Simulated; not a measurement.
# Dy2Cs2Cd2Se6, r2SCAN: a self-consistent calculation at fixed positions

Program: an electronic-structure code (development build), plane waves with its own PAW datasets. The cell is strained, with displaced atoms. It was generated, and needn't be a real material.

## Input

Lengths are in Å, energies in eV and positions fractional. Keys for the starting density, mixing and convergence are left out.

```yaml
crystal:
  lattice:
    - [4.22268, -0.024133, 0.006739]
    - [2.156363, -7.426277, -0.027863]
    - [-0.017608, -0.043741, -10.598954]
  atoms:
    - { symbol: Dy, position: [0.980134, 0.000409, 0.004992] }
    - { symbol: Dy, position: [0.987267, 0.01051, 0.496769] }
    - { symbol: Cs, position: [0.737567, 0.5101, 0.748203] }
    - { symbol: Cs, position: [0.264215, 0.471227, 0.253278] }
    - { symbol: Cd, position: [0.458176, 0.087257, 0.743343] }
    - { symbol: Cd, position: [0.516487, 0.926213, 0.261337] }
    - { symbol: Se, position: [0.383677, 0.258285, 0.959987] }
    - { symbol: Se, position: [0.636125, 0.748186, 0.448199] }
    - { symbol: Se, position: [0.624608, 0.765012, 0.042993] }
    - { symbol: Se, position: [0.414135, 0.223283, 0.555577] }
    - { symbol: Se, position: [0.027507, 0.894802, 0.761254] }
    - { symbol: Se, position: [0.937328, 0.119545, 0.249404] }
kpoints:
  mp_grid: { grid: [5, 3, 2], shift: [0.5, 0.0, 0.0] }
magnetization:
  spin_polarized: false
scf:
  occupations: { method: fermi_dirac }
  lower_state_search: standard
hamiltonian:
  pseudopotentials: { kind: paw }
  xc: r2scan
basis:
  ecutwfc: 500
```

## Result

- Free energy: -82020.1684 eV per cell, -6835.0140 eV per atom (its zero depends on the PAW datasets)
- Energy extrapolated to zero smearing: -82019.9169 eV per cell
- Valence electrons: 194
- k-points at the start of the run: 16
- Spin: not polarised

Electrons near each atom are the smooth valence density's integral over a sphere (radii in Å: Dy 1.40, Cs 1.40, Cd 1.40, Se 1.40). The spheres may overlap, only waves up to 11 Å⁻¹ are summed, and the values aren't ionic charges.

| Atom | Electrons |
|---|---|
| Dy 1 | 17.90 |
| Dy 2 | 17.90 |
| Cs 3 | 6.70 |
| Cs 4 | 6.71 |
| Cd 5 | 19.15 |
| Cd 6 | 19.03 |
| Se 7 | 15.12 |
| Se 8 | 15.21 |
| Se 9 | 15.17 |
| Se 10 | 15.46 |
| Se 11 | 15.29 |
| Se 12 | 15.32 |

Long-wave Fourier components of the smooth valence density, as the integral over the cell of the density times exp(-iG·r), in electrons:

| h k l | d, Å | Re | Im |
|---|---|---|---|
| 0 0 1 | 10.599 | -0.54 | -0.92 |
| 0 1 0 | 7.414 | 79.7 | -4.28 |
| 0 1 1 | 6.099 | 11.7 | 0.54 |
| 0 1 -1 | 6.051 | -16.1 | 1.59 |
| 0 0 2 | 5.299 | 5.45 | 1.68 |
| 0 1 2 | 4.328 | -11.2 | 1.38 |
| 0 1 -2 | 4.294 | 0.95 | 2.61 |
| 1 1 0 | 4.074 | -13.0 | 5.51 |
| 1 0 0 | 4.048 | -15.5 | 6.93 |
| 1 1 -1 | 3.804 | 23.6 | 3.31 |
| 1 1 1 | 3.801 | -19.6 | 2.26 |
| 1 0 -1 | 3.789 | -10.6 | -1.34 |
| 1 0 1 | 3.775 | 16.4 | -2.41 |
| 0 2 0 | 3.707 | 8.20 | -3.46 |

This state isn't known to be the ground state. Spin polarisation was switched off, and a magnetic state may lie much lower.
